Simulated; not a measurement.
# HfLu, PBE: a self-consistent calculation at fixed positions

Program: an electronic-structure code (development build), plane waves with its own PAW datasets. The system is an isolated atom, molecule or cluster in a periodic box.

## Input

Lengths are in Å, energies in eV and positions fractional. Keys for the starting density, mixing and convergence are left out.

```yaml
crystal:
  lattice:
    - [15.654416, 0.0, 0.0]
    - [0.0, 15.654416, 0.0]
    - [0.0, 0.0, 15.654416]
  atoms:
    - { symbol: Hf, position: [0.5, 0.5, 0.342972764], spin: 2.0 }
    - { symbol: Lu, position: [0.5, 0.5, 0.657027236], spin: -1.0 }
kpoints:
  mp_grid: { grid: [1, 1, 1], shift: [0.0, 0.0, 0.0] }
magnetization:
  spin_polarized: true
scf:
  occupations: { method: fermi_dirac, width: 0.0886 }
hamiltonian:
  pseudopotentials: { kind: paw }
  xc: pbe
basis:
  ecutwfc: 420
```

## Result

- Free energy: -30443.5850 eV per cell, -15221.7925 eV per atom (its zero depends on the PAW datasets)
- Energy extrapolated to zero smearing: -30443.4685 eV per cell
- Valence electrons: 51
- k-points at the start of the run: 1 (the crystal's symmetry wasn't imposed)
- Spin: collinear
- Total spin moment of the cell: about 3.0 μB

Electrons near each atom are the smooth valence density's integral over a sphere (radii in Å: Hf 1.40, Lu 1.40). The spheres may overlap, only waves up to 11 Å⁻¹ are summed, and the values aren't ionic charges. The spin moments are the program's own, from other spheres that don't overlap.

| Atom | Electrons | Spin moment, μB |
|---|---|---|
| Hf 1 | 23.70 | 1.97 |
| Lu 2 | 22.64 | 0.68 |

Long-wave Fourier components of the smooth valence density, as its integral over the cell times exp(-iG·r), in electrons:

| h k l | d, Å | Re | Im |
|---|---|---|---|
| 0 0 1 | 15.654 | -27.6 | -1.00 |
| 0 1 0 | 15.654 | -50.0 | 0.00 |
| 1 0 0 | 15.654 | -50.0 | 0.00 |
| 0 1 1 | 11.069 | 27.1 | 0.96 |
| 0 1 -1 | 11.069 | 27.1 | -0.96 |
| 1 0 1 | 11.069 | 27.1 | 0.96 |
| 1 0 -1 | 11.069 | 27.1 | -0.96 |
| 1 1 0 | 11.069 | 49.0 | 0.00 |
| 1 -1 0 | 11.069 | 49.0 | 0.00 |
| 1 1 1 | 9.038 | -26.6 | -0.91 |
| 1 1 -1 | 9.038 | -26.6 | 0.91 |
| 1 -1 1 | 9.038 | -26.6 | -0.92 |
| 1 -1 -1 | 9.038 | -26.6 | 0.91 |
| 0 0 2 | 7.827 | -18.4 | 0.99 |

This state isn't known to be the ground state.
